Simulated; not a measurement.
# S4GeHgCu2, PBE: a self-consistent calculation at fixed positions

Program: an electronic-structure code (development build), plane waves with its own PAW datasets. The cell matches entry 1532032 of the Crystallography Open Database, at 1.010 times its volume per atom.

## Input

Lengths are in Å, energies in eV and positions fractional. Keys for the starting density, mixing and convergence are left out.

```yaml
crystal:
  lattice:
    - [0.0, 5.505741, 0.0]
    - [5.505741, 0.0, 0.0]
    - [2.752871, 2.752871, -5.288865]
  atoms:
    - { symbol: S, position: [0.4, 0.4, 0.7358] }
    - { symbol: S, position: [0.6, 0.1358, 0.2642] }
    - { symbol: S, position: [0.8642, 0.8642, 0.7358] }
    - { symbol: S, position: [0.1358, 0.6, 0.2642] }
    - { symbol: Ge, position: [0.5, 0.5, 0.0] }
    - { symbol: Hg, position: [0.0, 0.0, 0.0] }
    - { symbol: Cu, position: [0.75, 0.25, 0.5], spin: 1.0 }
    - { symbol: Cu, position: [0.25, 0.75, 0.5], spin: 1.0 }
kpoints:
  mp_grid: { grid: [4, 4, 4], shift: [0.0, 0.0, 0.0] }
magnetization:
  spin_polarized: true
scf:
  occupations: { method: gaussian, width: 0.1653 }
hamiltonian:
  pseudopotentials: { kind: paw }
  xc: pbe
basis:
  ecutwfc: 420
```

## Result

- Free energy: -34969.2903 eV per cell, -4371.1613 eV per atom (its zero depends on the PAW datasets)
- Energy extrapolated to zero smearing: -34969.2877 eV per cell
- Valence electrons: 96
- k-points at the start of the run: 13
- Spin: collinear, with every site's spin moment under 0.01 μB

Electrons near each atom are the smooth valence density's integral over a sphere (radii in Å: S 1.32, Ge 1.40, Hg 1.40, Cu 1.40). The spheres may overlap, only waves up to 11 Å⁻¹ are summed, and the values aren't ionic charges.

| Atom | Electrons |
|---|---|
| S 1 | 5.44 |
| S 2 | 5.44 |
| S 3 | 5.44 |
| S 4 | 5.44 |
| Ge 5 | 13.22 |
| Hg 6 | 18.70 |
| Cu 7 | 18.75 |
| Cu 8 | 18.75 |

Long-wave Fourier components of the smooth valence density, as its integral over the cell times exp(-iG·r), in electrons:

| h k l | d, Å | Re | Im |
|---|---|---|---|
| 0 0 1 | 5.289 | -7.23 | 0.00 |
| 0 1 0 | 4.884 | 3.36 | 0.00 |
| 1 0 0 | 4.884 | 3.36 | 0.00 |
| 0 1 1 | 4.884 | 3.36 | 0.00 |
| 1 0 1 | 4.884 | 3.36 | 0.00 |
| 1 1 1 | 3.893 | -6.32 | 0.00 |
| 1 -1 0 | 3.893 | -6.32 | 0.00 |
| 1 1 0 | 3.135 | 52.4 | 11.0 |
| 1 1 2 | 3.135 | 52.4 | -11.0 |
| 1 -1 1 | 3.135 | 52.4 | 11.0 |
| 1 -1 -1 | 3.135 | 52.4 | -11.0 |
| 0 1 2 | 2.969 | 3.85 | 0.00 |
| 0 1 -1 | 2.969 | 3.85 | 0.00 |
| 1 0 2 | 2.969 | 3.85 | 0.00 |

This state isn't known to be the ground state.
